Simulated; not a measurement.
# DyCl2, PBE +U: a self-consistent calculation at fixed positions

Program: an electronic-structure code (development build), plane waves with its own PAW datasets. The cell is a known structure type with other elements put in, at an estimated volume. It was generated, and needn't be a real material.

## Input

Lengths are in Å, energies in eV and positions fractional. Keys for the starting density, mixing and convergence are left out.

```yaml
crystal:
  lattice:
    - [0.0, 3.33185389, 3.33185389]
    - [3.33185389, 0.0, 3.33185389]
    - [3.33185389, 3.33185389, 0.0]
  atoms:
    - { symbol: Dy, position: [0.0, 0.0, 0.0], spin: 4.0 }
    - { symbol: Cl, position: [0.25, 0.25, 0.25] }
    - { symbol: Cl, position: [0.75, 0.75, 0.75] }
kpoints:
  mp_grid: { grid: [5, 5, 5], shift: [0.0, 0.0, 0.0] }
magnetization:
  spin_polarized: true
scf:
  occupations: { method: fermi_dirac, width: 0.0263 }
hamiltonian:
  pseudopotentials: { kind: paw }
  xc: pbe
  hubbard:
    projectors: all-electron-ortho-atomic
    sites: [{ species: Dy, l: f, u_eff: 7.14 }]
basis:
  ecutwfc: 420
```

## Result

- Free energy: -12770.5155 eV per cell, -4256.8385 eV per atom (its zero depends on the PAW datasets)
- Energy extrapolated to zero smearing: -12770.5155 eV per cell
- Valence electrons: 34
- k-points at the start of the run: 63 (the crystal's symmetry wasn't imposed)
- Spin: collinear
- Total spin moment of the cell: about 4.0 μB

Electrons near each atom are the smooth valence density's integral over a sphere (radii in Å: Dy 1.40, Cl 1.28). The spheres may overlap, only waves up to 11 Å⁻¹ are summed, and the values aren't ionic charges. The spin moments are the program's own, from other spheres that don't overlap.

| Atom | Electrons | Spin moment, μB |
|---|---|---|
| Dy 1 | 17.93 | 3.98 |
| Cl 2 | 6.30 | -0.01 |
| Cl 3 | 6.30 | -0.01 |

Eigenvalues of the Hubbard occupation matrices (spin up; spin down):

- Dy 1 4f: 1.00 1.00 1.00 1.00 1.00 1.00 1.00; 0.00 0.00 0.00 0.00 0.99 0.99 0.99

Long-wave Fourier components of the smooth valence density, as the integral over the cell of the density times exp(-iG·r), in electrons:

| h k l | d, Å | Re | Im |
|---|---|---|---|
| 0 0 1 | 3.847 | 14.8 | 0.00 |
| 0 1 0 | 3.847 | 14.8 | 0.00 |
| 1 0 0 | 3.847 | 14.8 | 0.00 |
| 1 1 1 | 3.847 | 14.8 | 0.00 |
| 0 1 1 | 3.332 | 5.56 | 0.00 |
| 1 0 1 | 3.332 | 5.56 | 0.00 |
| 1 1 0 | 3.332 | 5.56 | 0.00 |
| 1 -1 0 | 2.356 | 15.1 | 0.00 |
| 0 1 -1 | 2.356 | 15.1 | 0.00 |
| 1 0 -1 | 2.356 | 15.1 | 0.00 |
| 1 2 1 | 2.356 | 15.1 | 0.00 |
| 2 1 1 | 2.356 | 15.1 | 0.00 |
| 1 1 2 | 2.356 | 15.1 | 0.00 |
| 0 2 1 | 2.009 | 8.88 | 0.00 |

This state isn't known to be the ground state. An open f shell has many self-consistent states, and a run often ends in a higher one.
